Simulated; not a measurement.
# Mg3Sb, r2SCAN: a self-consistent calculation at fixed positions

Program: an electronic-structure code (development build), plane waves with its own PAW datasets. The system is an isolated atom, molecule or cluster in a periodic box.

## Input

Lengths are in Å, energies in eV and positions fractional. Keys for the starting density, mixing and convergence are left out.

```yaml
crystal:
  lattice:
    - [11.786948, 0.0, 0.0]
    - [0.0, 11.702167, 0.0]
    - [0.0, 0.0, 13.07194]
  atoms:
    - { symbol: Mg, position: [0.642900973, 0.615577418, 0.426445464], spin: 0.25 }
    - { symbol: Mg, position: [0.357099027, 0.384422582, 0.333130097], spin: 0.25 }
    - { symbol: Sb, position: [0.528242314, 0.41742253, 0.472727099], spin: 0.25 }
    - { symbol: Mg, position: [0.436808056, 0.42271398, 0.666869903], spin: 0.25 }
kpoints:
  mp_grid: { grid: [1, 1, 1], shift: [0.0, 0.0, 0.0] }
magnetization:
  spin_polarized: true
scf:
  occupations: { method: fermi_dirac }
hamiltonian:
  pseudopotentials: { kind: paw }
  xc: r2scan
basis:
  ecutwfc: 500
```

## Result

- Free energy: -12273.5023 eV per cell, -3068.3756 eV per atom (its zero depends on the PAW datasets)
- Energy extrapolated to zero smearing: -12273.4994 eV per cell
- Valence electrons: 45
- k-points at the start of the run: 1
- Spin: collinear
- Total spin moment of the cell: about -1.0 μB

Electrons near each atom are the smooth valence density's integral over a sphere (radii in Å: Mg 1.40, Sb 1.40). The spheres may overlap, only waves up to 11 Å⁻¹ are summed, and the values aren't ionic charges. The spin moments are the program's own, from other spheres that don't overlap.

| Atom | Electrons | Spin moment, μB |
|---|---|---|
| Mg 1 | 8.69 | -0.18 |
| Mg 2 | 8.70 | -0.18 |
| Sb 3 | 13.15 | -0.09 |
| Mg 4 | 8.69 | 0.17 |

Long-wave Fourier components of the smooth valence density, as its integral over the cell times exp(-iG·r), in electrons:

| h k l | d, Å | Re | Im |
|---|---|---|---|
| 0 0 1 | 13.072 | -32.7 | -6.86 |
| 1 0 0 | 11.787 | -35.1 | -1.09 |
| 0 1 0 | 11.702 | -35.4 | -11.7 |
| 1 0 1 | 8.754 | 26.6 | -1.07 |
| 1 0 -1 | 8.754 | 25.6 | -6.16 |
| 0 1 1 | 8.719 | 25.8 | 10.7 |
| 0 1 -1 | 8.719 | 25.9 | 2.52 |
| 1 1 0 | 8.305 | 18.2 | 11.9 |
| 1 -1 0 | 8.305 | 38.1 | -9.77 |
| 1 1 1 | 7.010 | -16.4 | -1.00 |
| 1 1 -1 | 7.010 | -13.5 | -7.85 |
| 1 -1 1 | 7.010 | -27.2 | 3.92 |
| 1 -1 -1 | 7.010 | -27.0 | 15.3 |
| 0 0 2 | 6.536 | 9.13 | 11.7 |

This state isn't known to be the ground state.
